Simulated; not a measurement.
# Se4Cm2, HSE06: a self-consistent calculation at fixed positions

Program: an electronic-structure code (development build), plane waves with its own PAW datasets. The cell matches entry 9008340 of the Crystallography Open Database, at 1.038 times its volume per atom.

## Input

Lengths are in Å, energies in eV and positions fractional. Keys for the starting density, mixing and convergence are left out.

```yaml
crystal:
  lattice:
    - [4.147756, 0.0, 0.0]
    - [0.0, 4.147756, 0.0]
    - [0.0, 0.0, 8.474748]
  atoms:
    - { symbol: Se, position: [0.0, 0.0, 0.0] }
    - { symbol: Se, position: [0.5, 0.5, 0.0] }
    - { symbol: Se, position: [0.5, 0.0, 0.63] }
    - { symbol: Se, position: [0.0, 0.5, 0.37] }
    - { symbol: Cm, position: [0.5, 0.0, 0.27], spin: 7.0 }
    - { symbol: Cm, position: [0.0, 0.5, 0.73], spin: 7.0 }
kpoints:
  mp_grid: { grid: [3, 3, 1], shift: [0, 0, 0] }
magnetization:
  spin_polarized: true
scf:
  occupations: { method: fermi_dirac }
hamiltonian:
  pseudopotentials: { kind: paw }
  xc: hse06
basis:
  ecutwfc: 420
```

## Result

The hybrid ran on the mesh above. Its free energy and density were then corrected to a 4×4×2 mesh, by adding the change that a PBE run showed between the two meshes.

- Free energy: -54276.0319 eV per cell, -9046.0053 eV per atom (its zero depends on the PAW datasets)
- Valence electrons: 100
- k-points at the start of the run: 3
- Spin: collinear
- Total spin moment of the cell: about 13.9 μB

Electrons near each atom are the smooth valence density's integral over a sphere (radii in Å: Se 1.40, Cm 1.40). The spheres may overlap, only waves up to 11 Å⁻¹ are summed, and the values aren't ionic charges. The spin moments are the program's own, from other spheres that don't overlap.

| Atom | Electrons | Spin moment, μB |
|---|---|---|
| Se 1 | 14.95 | -0.11 |
| Se 2 | 14.95 | -0.11 |
| Se 3 | 15.12 | -0.05 |
| Se 4 | 15.12 | -0.05 |
| Cm 5 | 15.25 | 6.86 |
| Cm 6 | 15.25 | 6.86 |

Long-wave Fourier components of the smooth valence density, as its integral over the cell times exp(-iG·r), in electrons:

| h k l | d, Å | Re | Im |
|---|---|---|---|
| 0 0 1 | 8.475 | 5.36 | 0.00 |
| 0 0 2 | 4.237 | -0.03 | 0.00 |
| 0 1 1 | 3.725 | 0.00 | -4.73 |
| 0 1 -1 | 3.725 | 0.00 | 4.73 |
| 1 0 1 | 3.725 | 0.00 | 4.73 |
| 1 0 -1 | 3.725 | 0.00 | -4.73 |
| 0 1 2 | 2.964 | 0.00 | -17.0 |
| 0 1 -2 | 2.964 | 0.00 | 17.0 |
| 1 0 2 | 2.964 | 0.00 | 17.0 |
| 1 0 -2 | 2.964 | 0.00 | -17.0 |
| 1 1 0 | 2.933 | -18.8 | 0.00 |
| 1 -1 0 | 2.933 | -18.8 | 0.00 |
| 0 0 3 | 2.825 | 43.3 | 0.00 |
| 1 1 1 | 2.772 | 37.0 | 0.00 |

This state isn't known to be the ground state. An open f shell has many self-consistent states, and a run often ends in a higher one.
